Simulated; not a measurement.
# Y2Cl2Mo2O8, PBE: a self-consistent calculation at fixed positions

Program: an electronic-structure code (development build), plane waves with its own PAW datasets. The cell is a slab in vacuum. It was generated, and needn't be a real material.

## Input

Lengths are in Å, energies in eV and positions fractional. Keys for the starting density, mixing and convergence are left out.

```yaml
crystal:
  lattice:
    - [6.961528, 0.0, 0.0]
    - [1.410067, 6.320668, 0.0]
    - [0.0, 0.0, 23.16384754]
  atoms:
    - { symbol: "Y", position: [0.89503, 0.233911, 0.38338686] }
    - { symbol: "Y", position: [0.201981, 0.956305, 0.52813725] }
    - { symbol: Cl, position: [0.37665, 0.24882, 0.58693152] }
    - { symbol: Cl, position: [0.898584, 0.228856, 0.58316865] }
    - { symbol: Mo, position: [0.300358, 0.422219, 0.41992515] }
    - { symbol: Mo, position: [0.812449, 0.774522, 0.48778224] }
    - { symbol: O, position: [0.544761, 0.346888, 0.40269287] }
    - { symbol: O, position: [0.551489, 0.856956, 0.50939007] }
    - { symbol: O, position: [0.83935, 0.539446, 0.44521411] }
    - { symbol: O, position: [0.258493, 0.651894, 0.46826208] }
    - { symbol: O, position: [0.952037, 0.7222, 0.55616774] }
    - { symbol: O, position: [0.204307, 0.199322, 0.45137637] }
    - { symbol: O, position: [0.301967, 0.77419, 0.61661314] }
    - { symbol: O, position: [0.900324, 0.984044, 0.45825395] }
kpoints:
  mp_grid: { grid: [3, 3, 1], shift: [0.5, 0.0, 0.0] }
magnetization:
  spin_polarized: false
scf:
  occupations: { method: fermi_dirac }
hamiltonian:
  pseudopotentials: { kind: paw }
  xc: pbe
basis:
  ecutwfc: 420
efield:
  axis: 3
  dipole_correction: true
  amplitude: -0.269
```

## Result

- Free energy: -24308.9869 eV per cell, -1736.3562 eV per atom (its zero depends on the PAW datasets)
- Energy extrapolated to zero smearing: -24308.7763 eV per cell
- Valence electrons: 112
- k-points at the start of the run: 5
- Spin: not polarised

Electrons near each atom are the smooth valence density's integral over a sphere (radii in Å: Y 1.40, Cl 1.28, Mo 1.40, O 0.95). The spheres may overlap, only waves up to 11 Å⁻¹ are summed, and the values aren't ionic charges.

| Atom | Electrons |
|---|---|
| Y 1 | 8.62 |
| Y 2 | 8.73 |
| Cl 3 | 5.99 |
| Cl 4 | 6.05 |
| Mo 5 | 13.58 |
| Mo 6 | 14.02 |
| O 7 | 5.76 |
| O 8 | 5.62 |
| O 9 | 5.71 |
| O 10 | 5.63 |
| O 11 | 5.53 |
| O 12 | 5.64 |
| O 13 | 5.21 |
| O 14 | 5.79 |

Long-wave Fourier components of the smooth valence density, as its integral over the cell times exp(-iG·r), in electrons:

| h k l | d, Å | Re | Im |
|---|---|---|---|
| 0 0 1 | 23.164 | -100 | -9.13 |
| 0 0 2 | 11.582 | 70.3 | 15.3 |
| 0 0 3 | 7.721 | -34.1 | -17.2 |
| 1 0 0 | 6.795 | 12.7 | -7.63 |
| 1 0 1 | 6.520 | -7.76 | 4.52 |
| 1 0 -1 | 6.520 | -16.1 | 7.85 |
| 0 1 0 | 6.321 | 0.05 | -0.02 |
| 0 1 1 | 6.098 | -11.9 | 5.54 |
| 0 1 -1 | 6.098 | 8.95 | -12.7 |
| 1 0 2 | 5.861 | 4.41 | -0.55 |
| 1 0 -2 | 5.861 | 15.6 | -4.24 |
| 0 0 4 | 5.791 | 4.17 | 15.7 |
| 0 1 2 | 5.548 | 20.7 | -2.88 |
| 0 1 -2 | 5.548 | -10.3 | 28.0 |

This state isn't known to be the ground state.
